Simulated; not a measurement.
# ThGe, PBEsol: a self-consistent calculation at fixed positions

Program: an electronic-structure code (development build), plane waves with its own PAW datasets. The cell is strained, with displaced atoms. It was generated, and needn't be a real material.

## Input

Lengths are in Å, energies in eV and positions fractional. Keys for the starting density, mixing and convergence are left out.

```yaml
crystal:
  lattice:
    - [0.066158, 3.07078, 2.933558]
    - [3.074917, 0.001012, 2.998704]
    - [3.108866, 3.169877, -0.032938]
  atoms:
    - { symbol: Th, position: [0.980046, 0.987439, 0.979532] }
    - { symbol: Ge, position: [0.520781, 0.465024, 0.501229] }
kpoints:
  mp_grid: { grid: [5, 5, 5], shift: [0.0, 0.0, 0.0] }
magnetization:
  spin_polarized: false
scf:
  occupations: { method: gaussian, width: 0.1177 }
  lower_state_search: "off"
hamiltonian:
  pseudopotentials: { kind: paw }
  xc: pbesol
basis:
  ecutwfc: 420
```

## Result

- Free energy: -17310.9796 eV per cell, -8655.4898 eV per atom (its zero depends on the PAW datasets)
- Energy extrapolated to zero smearing: -17310.9773 eV per cell
- Valence electrons: 26
- k-points at the start of the run: 63
- Spin: not polarised

Electrons near each atom are the smooth valence density's integral over a sphere (radii in Å: Th 1.40, Ge 1.40). The spheres may overlap, only waves up to 11 Å⁻¹ are summed, and the values aren't ionic charges.

| Atom | Electrons |
|---|---|
| Th 1 | 8.47 |
| Ge 2 | 13.13 |

Long-wave Fourier components of the smooth valence density, as its integral over the cell times exp(-iG·r), in electrons:

| h k l | d, Å | Re | Im |
|---|---|---|---|
| 0 0 1 | 3.586 | -5.59 | 0.76 |
| 0 1 0 | 3.537 | -5.33 | -1.93 |
| 1 1 1 | 3.535 | -5.83 | 0.81 |
| 1 0 0 | 3.436 | -5.60 | 1.99 |
| 1 0 1 | 3.117 | 13.8 | -0.39 |
| 0 1 1 | 3.058 | 13.4 | 2.87 |
| 1 1 0 | 2.981 | 13.2 | 1.59 |
| 1 1 2 | 2.219 | 9.33 | 1.33 |
| 0 1 -1 | 2.190 | 9.15 | 1.66 |
| 1 -1 0 | 2.148 | 8.69 | -2.55 |
| 1 2 1 | 2.147 | 8.65 | 2.86 |
| 1 0 -1 | 2.122 | 8.93 | -0.93 |
| 2 1 1 | 2.120 | 8.83 | 0.26 |
| 1 0 2 | 1.901 | -6.07 | 1.32 |

This state isn't known to be the ground state.
